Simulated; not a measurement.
# N3Ca3B, a composed functional: a self-consistent calculation at fixed positions

Program: an electronic-structure code (development build), plane waves with its own PAW datasets. The cell is strained, with displaced atoms. It was generated, and needn't be a real material.

## Input

Lengths are in Å, energies in eV and positions fractional. Keys for the starting density, mixing and convergence are left out.

```yaml
crystal:
  lattice:
    - [3.538727, -0.002819, 0.000978]
    - [-0.002819, 3.544875, -0.005422]
    - [0.002264, -0.012546, 8.158769]
  atoms:
    - { symbol: "N", position: [0.989073, 0.026916, 0.340375] }
    - { symbol: "N", position: [0.00364, 0.981131, 0.652364] }
    - { symbol: Ca, position: [0.502622, 0.505806, 0.285724] }
    - { symbol: Ca, position: [0.478001, 0.526898, 0.72401] }
    - { symbol: "N", position: [0.473855, 0.45974, 0.012228] }
    - { symbol: Ca, position: [0.003907, 0.028368, 0.996363] }
    - { symbol: B, position: [0.955209, 0.017529, 0.486871] }
kpoints:
  mp_grid: { grid: [5, 5, 3], shift: [0.0, 0.5, 0.0] }
magnetization:
  spin_polarized: false
scf:
  occupations: { method: gaussian, width: 0.0159 }
  lower_state_search: "off"
hamiltonian:
  pseudopotentials: { kind: paw }
  xc: { exchange: rpbe, correlation: lda }
basis:
  ecutwfc: 420
```

## Result

- Free energy: -6871.5283 eV per cell, -981.6469 eV per atom (its zero depends on the PAW datasets)
- Energy extrapolated to zero smearing: -6871.5283 eV per cell
- Valence electrons: 48
- k-points at the start of the run: 38
- Spin: not polarised

Electrons near each atom are the smooth valence density's integral over a sphere (radii in Å: N 1.02, Ca 1.40, B 1.15). The spheres may overlap, only waves up to 11 Å⁻¹ are summed, and the values aren't ionic charges.

| Atom | Electrons |
|---|---|
| N 1 | 5.36 |
| N 2 | 5.13 |
| Ca 3 | 8.66 |
| Ca 4 | 8.61 |
| N 5 | 4.85 |
| Ca 6 | 8.65 |
| B 7 | 4.95 |

Long-wave Fourier components of the smooth valence density, as the integral over the cell of the density times exp(-iG·r), in electrons:

| h k l | d, Å | Re | Im |
|---|---|---|---|
| 0 0 1 | 8.159 | 2.52 | -0.41 |
| 0 0 2 | 4.079 | -2.98 | 0.54 |
| 0 1 0 | 3.545 | -0.80 | -1.25 |
| 1 0 0 | 3.539 | -0.79 | -0.96 |
| 0 1 -1 | 3.255 | 0.57 | -2.26 |
| 0 1 1 | 3.248 | -2.98 | -1.79 |
| 1 0 1 | 3.247 | 0.03 | -0.96 |
| 1 0 -1 | 3.246 | -2.38 | -1.36 |
| 0 0 3 | 2.720 | 19.8 | -0.81 |
| 0 1 -2 | 2.680 | 9.07 | -2.87 |
| 1 0 2 | 2.674 | 9.37 | 0.36 |
| 1 0 -2 | 2.672 | 10.7 | -0.06 |
| 0 1 2 | 2.672 | 11.1 | -2.49 |
| 1 -1 0 | 2.506 | 24.0 | 2.67 |

This state isn't known to be the ground state.
